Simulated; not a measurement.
# Bi4Pb2CdS9, PBE: a self-consistent calculation at fixed positions

Program: an electronic-structure code (development build), plane waves with its own PAW datasets. The cell is strained, with displaced atoms. It was generated, and needn't be a real material.

## Input

Lengths are in Å, energies in eV and positions fractional. Keys for the starting density, mixing and convergence are left out.

```yaml
crystal:
  lattice:
    - [0.010765, 3.951585, 0.006067]
    - [6.476448, -1.958137, -0.042922]
    - [2.649625, -0.015609, -14.438464]
  atoms:
    - { symbol: Bi, position: [0.779592, 0.503356, 0.880096] }
    - { symbol: Bi, position: [0.213566, 0.470154, 0.118814] }
    - { symbol: Bi, position: [0.348549, 0.690345, 0.556328] }
    - { symbol: Bi, position: [0.651337, 0.304642, 0.437395] }
    - { symbol: Pb, position: [0.028134, 0.098122, 0.67743] }
    - { symbol: Pb, position: [0.958436, 0.891312, 0.316948] }
    - { symbol: Cd, position: [0.98717, 0.00308, 0.007822] }
    - { symbol: S, position: [0.656149, 0.247399, 0.040894] }
    - { symbol: S, position: [0.370762, 0.711335, 0.972514] }
    - { symbol: S, position: [0.10132, 0.245367, 0.831339] }
    - { symbol: S, position: [0.897772, 0.769589, 0.14465] }
    - { symbol: S, position: [0.988658, 0.004054, 0.488192] }
    - { symbol: S, position: [0.696556, 0.41736, 0.626113] }
    - { symbol: S, position: [0.314791, 0.586533, 0.389655] }
    - { symbol: S, position: [0.358416, 0.811795, 0.734784] }
    - { symbol: S, position: [0.569605, 0.165628, 0.278139] }
kpoints:
  mp_grid: { grid: [5, 3, 2], shift: [0.5, 0.0, 0.0] }
magnetization:
  spin_polarized: false
scf:
  occupations: { method: fermi_dirac }
  lower_state_search: "off"
hamiltonian:
  pseudopotentials: { kind: paw }
  xc: pbe
basis:
  ecutwfc: 420
```

## Result

- Free energy: -89775.9715 eV per cell, -5610.9982 eV per atom (its zero depends on the PAW datasets)
- Energy extrapolated to zero smearing: -89775.9655 eV per cell
- Valence electrons: 162
- k-points at the start of the run: 16
- Spin: not polarised

Electrons near each atom are the smooth valence density's integral over a sphere (radii in Å: Bi 1.40, Pb 1.40, Cd 1.40, S 1.32). The spheres may overlap, only waves up to 11 Å⁻¹ are summed, and the values aren't ionic charges.

| Atom | Electrons |
|---|---|
| Bi 1 | 12.67 |
| Bi 2 | 12.76 |
| Bi 3 | 12.73 |
| Bi 4 | 12.75 |
| Pb 5 | 12.02 |
| Pb 6 | 12.06 |
| Cd 7 | 18.85 |
| S 8 | 5.41 |
| S 9 | 5.41 |
| S 10 | 5.32 |
| S 11 | 5.41 |
| S 12 | 5.39 |
| S 13 | 5.31 |
| S 14 | 5.41 |
| S 15 | 5.26 |
| S 16 | 5.35 |

Long-wave Fourier components of the smooth valence density, as its integral over the cell times exp(-iG·r), in electrons:

| h k l | d, Å | Re | Im |
|---|---|---|---|
| 0 0 1 | 14.422 | 4.16 | -1.53 |
| 0 0 2 | 7.211 | 25.0 | -1.51 |
| 0 1 0 | 6.368 | 3.51 | -1.77 |
| 0 1 1 | 6.274 | 3.31 | -3.86 |
| 0 1 -1 | 5.461 | -2.70 | 1.47 |
| 0 1 2 | 5.288 | 1.51 | -1.54 |
| 0 0 3 | 4.807 | 16.2 | -7.11 |
| 0 1 -2 | 4.385 | -6.10 | 2.57 |
| 0 1 3 | 4.236 | 23.4 | -2.50 |
| 1 0 0 | 3.780 | 22.5 | 1.53 |
| 1 -1 0 | 3.768 | 14.8 | 2.65 |
| 1 0 1 | 3.705 | 19.8 | 1.87 |
| 1 -1 -1 | 3.698 | 15.9 | 3.72 |
| 1 0 -1 | 3.611 | 17.4 | 1.27 |

This state isn't known to be the ground state.
